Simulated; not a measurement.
# O4Yb2H2, r2SCAN: a self-consistent calculation at fixed positions

Program: an electronic-structure code (development build), plane waves with its own PAW datasets. The cell is strained, with displaced atoms. It was generated, and needn't be a real material.

## Input

Lengths are in Å, energies in eV and positions fractional. Keys for the starting density, mixing and convergence are left out.

```yaml
crystal:
  lattice:
    - [5.856557, -0.017608, -0.012033]
    - [-0.010739, 3.574962, -0.017004]
    - [-1.416329, -0.014908, 3.918692]
  atoms:
    - { symbol: O, position: [0.573262, 0.756502, 0.758224] }
    - { symbol: O, position: [0.428838, 0.249124, 0.24735] }
    - { symbol: Yb, position: [0.193022, 0.755538, 0.331023] }
    - { symbol: Yb, position: [0.804874, 0.2458, 0.655984] }
    - { symbol: O, position: [0.055499, 0.752637, 0.773004] }
    - { symbol: O, position: [0.943333, 0.249372, 0.233652] }
    - { symbol: H, position: [0.583256, 0.754165, 0.995344] }
    - { symbol: H, position: [0.414988, 0.247878, 0.009906] }
kpoints:
  mp_grid: { grid: [3, 5, 5], shift: [0.0, 0.0, 0.5] }
magnetization:
  spin_polarized: false
scf:
  occupations: { method: fermi_dirac, width: 0.0397 }
  lower_state_search: standard
hamiltonian:
  pseudopotentials: { kind: paw }
  xc: r2scan
basis:
  ecutwfc: 500
```

## Result

- Free energy: -29926.9827 eV per cell, -3740.8728 eV per atom (its zero depends on the PAW datasets)
- Energy extrapolated to zero smearing: -29926.9337 eV per cell
- Valence electrons: 74
- k-points at the start of the run: 38
- Spin: not polarised

Electrons near each atom are the smooth valence density's integral over a sphere (radii in Å: O 0.95, Yb 1.40, H 0.66). The spheres may overlap, only waves up to 11 Å⁻¹ are summed, and the values aren't ionic charges.

| Atom | Electrons |
|---|---|
| O 1 | 5.91 |
| O 2 | 5.93 |
| Yb 3 | 22.18 |
| Yb 4 | 22.19 |
| O 5 | 5.76 |
| O 6 | 5.76 |
| H 7 | 1.05 |
| H 8 | 1.07 |

Long-wave Fourier components of the smooth valence density, as its integral over the cell times exp(-iG·r), in electrons:

| h k l | d, Å | Re | Im |
|---|---|---|---|
| 1 0 0 | 5.504 | 13.6 | 0.20 |
| 0 0 1 | 3.916 | -16.5 | -0.84 |
| 1 0 -1 | 3.878 | 23.9 | -0.81 |
| 0 1 0 | 3.575 | 1.46 | -0.01 |
| 1 -1 0 | 3.010 | -29.3 | -0.31 |
| 1 1 0 | 2.986 | 29.6 | 0.17 |
| 1 0 1 | 2.774 | -31.5 | -1.41 |
| 2 0 0 | 2.752 | -11.3 | -0.33 |
| 2 0 -1 | 2.734 | 18.4 | -0.96 |
| 0 1 -1 | 2.653 | -9.36 | 1.30 |
| 1 1 -1 | 2.633 | -23.0 | 1.08 |
| 0 1 1 | 2.627 | 8.45 | 1.44 |
| 1 -1 -1 | 2.624 | 24.2 | -0.74 |
| 1 -1 1 | 2.204 | 4.68 | 0.19 |

This state isn't known to be the ground state.
